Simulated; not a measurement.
# Bi2Mg2Ba, PBE: a self-consistent calculation at fixed positions

Program: an electronic-structure code (development build), plane waves with its own PAW datasets. The cell matches entry 7221204 of the Crystallography Open Database, at 0.972 times its volume per atom.

## Input

Lengths are in Å, energies in eV and positions fractional. Keys for the starting density, mixing and convergence are left out.

```yaml
crystal:
  lattice:
    - [2.406993, 4.169031, 0.0]
    - [-2.406993, 4.169031, 0.0]
    - [0.0, 0.0, 8.142174]
  atoms:
    - { symbol: Bi, position: [0.3333, 0.3334, 0.2641] }
    - { symbol: Bi, position: [0.6667, 0.6666, 0.7359] }
    - { symbol: Mg, position: [0.3333, 0.3334, 0.6274] }
    - { symbol: Mg, position: [0.6667, 0.6666, 0.3726] }
    - { symbol: Ba, position: [0.0, 0.0, 0.0] }
kpoints:
  mp_grid: { grid: [4, 4, 3], shift: [0.0, 0.0, 0.0] }
magnetization:
  spin_polarized: false
scf:
  occupations: { method: gaussian, width: 0.0818 }
  lower_state_search: "off"
hamiltonian:
  pseudopotentials: { kind: paw }
  xc: pbe
basis:
  ecutwfc: 420
```

## Result

- Free energy: -34593.2708 eV per cell, -6918.6542 eV per atom (its zero depends on the PAW datasets)
- Energy extrapolated to zero smearing: -34593.2708 eV per cell
- Valence electrons: 60
- k-points at the start of the run: 17
- Spin: not polarised

Electrons near each atom are the smooth valence density's integral over a sphere (radii in Å: Bi 1.40, Mg 1.40, Ba 1.40). The spheres may overlap, only waves up to 11 Å⁻¹ are summed, and the values aren't ionic charges.

| Atom | Electrons |
|---|---|
| Bi 1 | 13.06 |
| Bi 2 | 13.06 |
| Mg 3 | 8.88 |
| Mg 4 | 8.88 |
| Ba 5 | 7.38 |

Long-wave Fourier components of the smooth valence density, as its integral over the cell times exp(-iG·r), in electrons:

| h k l | d, Å | Re | Im |
|---|---|---|---|
| 0 0 1 | 8.142 | -7.06 | 0.00 |
| 0 1 0 | 4.169 | -13.2 | 0.00 |
| 1 0 0 | 4.169 | -13.2 | 0.00 |
| 1 1 0 | 4.169 | -13.2 | 0.00 |
| 0 0 2 | 4.071 | -15.7 | 0.00 |
| 0 1 1 | 3.711 | 3.71 | 0.00 |
| 0 1 -1 | 3.711 | 18.2 | 0.00 |
| 1 0 1 | 3.711 | 3.70 | 0.00 |
| 1 0 -1 | 3.711 | 18.2 | 0.00 |
| 1 1 1 | 3.711 | 18.2 | 0.00 |
| 1 1 -1 | 3.711 | 3.70 | 0.00 |
| 0 1 2 | 2.913 | 1.24 | 0.00 |
| 0 1 -2 | 2.913 | 20.7 | 0.00 |
| 1 0 2 | 2.913 | 1.23 | 0.00 |

This state isn't known to be the ground state.
